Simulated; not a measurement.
# Hg2P3O8Li2, r2SCAN: a self-consistent calculation at fixed positions

Program: an electronic-structure code (development build), plane waves with its own PAW datasets. The cell is a crystal's, with a point defect. It was generated, and needn't be a real material.

## Input

Lengths are in Å, energies in eV and positions fractional. Keys for the starting density, mixing and convergence are left out.

```yaml
crystal:
  lattice:
    - [4.823477, -0.006892, -0.046868]
    - [-0.006892, 4.887594, 0.082766]
    - [-0.082127, 0.145032, 8.500038]
  atoms:
    - { symbol: Hg, position: [0.504685, 0.015106, 0.16058] }
    - { symbol: Hg, position: [0.995036, 0.535878, 0.814473] }
    - { symbol: P, position: [0.997499, 0.499695, 0.255511] }
    - { symbol: P, position: [0.499423, 0.973917, 0.722798] }
    - { symbol: O, position: [0.186265, 0.304484, 0.127021] }
    - { symbol: O, position: [0.320376, 0.80607, 0.874384] }
    - { symbol: O, position: [0.832188, 0.69352, 0.13019] }
    - { symbol: O, position: [0.671385, 0.157757, 0.870992] }
    - { symbol: O, position: [0.176242, 0.722304, 0.375728] }
    - { symbol: O, position: [0.707651, 0.815156, 0.62275] }
    - { symbol: O, position: [0.789837, 0.263641, 0.374113] }
    - { symbol: O, position: [0.306755, 0.190529, 0.617241] }
    - { symbol: Li, position: [0.519588, 0.502933, 0.509774] }
    - { symbol: Li, position: [0.024877, 0.990101, 0.497032] }
    - { symbol: P, position: [0.965949, 0.035229, 0.009869] }
kpoints:
  mp_grid: { grid: [4, 4, 2], shift: [0.5, 0.0, 0.5] }
magnetization:
  spin_polarized: false
scf:
  occupations: { method: fermi_dirac }
  lower_state_search: "off"
hamiltonian:
  pseudopotentials: { kind: paw }
  xc: r2scan
basis:
  ecutwfc: 500
```

## Result

- Free energy: -34888.9455 eV per cell, -2325.9297 eV per atom (its zero depends on the PAW datasets)
- Energy extrapolated to zero smearing: -34888.9079 eV per cell
- Valence electrons: 109
- k-points at the start of the run: 16
- Spin: not polarised

Electrons near each atom are the smooth valence density's integral over a sphere (radii in Å: Hg 1.40, P 1.39, O 0.95, Li 1.40). The spheres may overlap, only waves up to 11 Å⁻¹ are summed, and the values aren't ionic charges.

| Atom | Electrons |
|---|---|
| Hg 1 | 18.64 |
| Hg 2 | 18.57 |
| P 3 | 6.70 |
| P 4 | 7.42 |
| O 5 | 5.75 |
| O 6 | 5.69 |
| O 7 | 5.85 |
| O 8 | 5.72 |
| O 9 | 5.68 |
| O 10 | 5.86 |
| O 11 | 5.62 |
| O 12 | 5.77 |
| Li 13 | 2.96 |
| Li 14 | 3.58 |
| P 15 | 4.67 |

Long-wave Fourier components of the smooth valence density, as its integral over the cell times exp(-iG·r), in electrons:

| h k l | d, Å | Re | Im |
|---|---|---|---|
| 0 0 1 | 8.495 | 14.7 | 0.83 |
| 0 1 0 | 4.886 | 7.30 | 2.39 |
| 1 0 0 | 4.823 | 3.41 | 1.84 |
| 0 1 1 | 4.299 | -1.88 | -12.3 |
| 0 0 2 | 4.248 | -15.4 | -3.85 |
| 1 0 -1 | 4.229 | 0.34 | -9.84 |
| 0 1 -1 | 4.174 | 8.56 | 12.8 |
| 1 0 1 | 4.160 | 0.58 | 10.8 |
| 1 -1 0 | 3.436 | -30.2 | -4.27 |
| 1 1 0 | 3.428 | -30.0 | 6.69 |
| 0 1 2 | 3.261 | 1.60 | -21.8 |
| 1 -1 -1 | 3.228 | -15.5 | 0.88 |
| 1 0 -2 | 3.219 | -2.00 | -21.1 |
| 1 1 1 | 3.190 | -15.4 | -0.74 |

This state isn't known to be the ground state.
